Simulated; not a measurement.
# LaO, r2SCAN: a self-consistent calculation at fixed positions

Program: an electronic-structure code (development build), plane waves with its own PAW datasets. The cell is a known structure type with other elements put in, at an estimated volume. It was generated, and needn't be a real material.

## Input

Lengths are in Å, energies in eV and positions fractional. Keys for the starting density, mixing and convergence are left out.

```yaml
crystal:
  lattice:
    - [0.0, 2.505724, 2.505724]
    - [2.505724, 0.0, 2.505724]
    - [2.505724, 2.505724, 0.0]
  atoms:
    - { symbol: La, position: [0.5, 0.5, 0.5] }
    - { symbol: O, position: [0.0, 0.0, 0.0] }
kpoints:
  mp_grid: { grid: [6, 6, 6], shift: [0.0, 0.0, 0.0] }
magnetization:
  spin_polarized: false
scf:
  occupations: { method: fermi_dirac }
  lower_state_search: "off"
hamiltonian:
  pseudopotentials: { kind: paw }
  xc: r2scan
basis:
  ecutwfc: 500
```

## Result

- Free energy: -6836.7276 eV per cell, -3418.3638 eV per atom (its zero depends on the PAW datasets)
- Energy extrapolated to zero smearing: -6836.7203 eV per cell
- Valence electrons: 17
- k-points at the start of the run: 16
- Spin: not polarised

Electrons near each atom are the smooth valence density's integral over a sphere (radii in Å: La 1.40, O 0.95). The spheres may overlap, only waves up to 11 Å⁻¹ are summed, and the values aren't ionic charges.

| Atom | Electrons |
|---|---|
| La 1 | 8.44 |
| O 2 | 5.74 |

Long-wave Fourier components of the smooth valence density, as its integral over the cell times exp(-iG·r), in electrons:

| h k l | d, Å | Re | Im |
|---|---|---|---|
| 0 0 1 | 2.893 | 0.64 | 0.00 |
| 0 1 0 | 2.893 | 0.64 | 0.00 |
| 1 0 0 | 2.893 | 0.64 | 0.00 |
| 1 1 1 | 2.893 | 0.64 | 0.00 |
| 0 1 1 | 2.506 | 6.77 | 0.00 |
| 1 0 1 | 2.506 | 6.77 | 0.00 |
| 1 1 0 | 2.506 | 6.77 | 0.00 |
| 0 1 -1 | 1.772 | 3.25 | 0.00 |
| 1 0 -1 | 1.772 | 3.25 | 0.00 |
| 1 1 2 | 1.772 | 3.25 | 0.00 |
| 1 2 1 | 1.772 | 3.25 | 0.00 |
| 1 -1 0 | 1.772 | 3.25 | 0.00 |
| 2 1 1 | 1.772 | 3.25 | 0.00 |
| 0 1 2 | 1.511 | 1.69 | 0.00 |

This state isn't known to be the ground state.
